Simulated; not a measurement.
# CAl2Si2, r2SCAN: a self-consistent calculation at fixed positions

Program: an electronic-structure code (development build), plane waves with its own PAW datasets. The cell is a known structure type with other elements put in, at an estimated volume. It was generated, and needn't be a real material.

## Input

Lengths are in Å, energies in eV and positions fractional. Keys for the starting density, mixing and convergence are left out.

```yaml
crystal:
  lattice:
    - [3.871107, 0.0, 0.0]
    - [-1.935553, 3.352478, 0.0]
    - [0.0, 0.0, 6.193586]
  atoms:
    - { symbol: C, position: [0.0, 0.0, 0.0] }
    - { symbol: Al, position: [0.3333, 0.6667, 0.6418] }
    - { symbol: Al, position: [0.6667, 0.3333, 0.3582] }
    - { symbol: Si, position: [0.3333, 0.6667, 0.2643] }
    - { symbol: Si, position: [0.6667, 0.3333, 0.7357] }
kpoints:
  mp_grid: { grid: [5, 5, 3], shift: [0.0, 0.0, 0.5] }
magnetization:
  spin_polarized: false
scf:
  occupations: { method: fermi_dirac }
  lower_state_search: "off"
hamiltonian:
  pseudopotentials: { kind: paw }
  xc: r2scan
basis:
  ecutwfc: 500
```

## Result

- Free energy: -2603.0056 eV per cell, -520.6011 eV per atom (its zero depends on the PAW datasets)
- Energy extrapolated to zero smearing: -2602.9836 eV per cell
- Valence electrons: 18
- k-points at the start of the run: 24
- Spin: not polarised

Electrons near each atom are the smooth valence density's integral over a sphere (radii in Å: C 1.06, Al 1.40, Si 1.40). The spheres may overlap, only waves up to 11 Å⁻¹ are summed, and the values aren't ionic charges.

| Atom | Electrons |
|---|---|
| C 1 | 3.05 |
| Al 2 | 2.61 |
| Al 3 | 2.61 |
| Si 4 | 3.61 |
| Si 5 | 3.61 |

Long-wave Fourier components of the smooth valence density, as its integral over the cell times exp(-iG·r), in electrons:

| h k l | d, Å | Re | Im |
|---|---|---|---|
| 0 0 1 | 6.194 | 0.36 | 0.00 |
| 1 0 0 | 3.353 | 0.26 | 0.00 |
| 0 1 0 | 3.353 | 0.26 | 0.00 |
| 1 -1 0 | 3.353 | 0.26 | 0.00 |
| 0 0 2 | 3.097 | -0.26 | 0.00 |
| 1 0 1 | 2.948 | 1.49 | 0.00 |
| 1 0 -1 | 2.948 | 3.84 | 0.00 |
| 0 1 1 | 2.948 | 3.84 | 0.00 |
| 0 1 -1 | 2.948 | 1.49 | 0.00 |
| 1 -1 1 | 2.948 | 3.84 | 0.00 |
| 1 -1 -1 | 2.948 | 1.49 | 0.00 |
| 0 1 2 | 2.275 | 1.36 | 0.00 |
| 0 1 -2 | 2.275 | 1.88 | 0.00 |
| 1 0 2 | 2.275 | 1.88 | 0.00 |

This state isn't known to be the ground state.
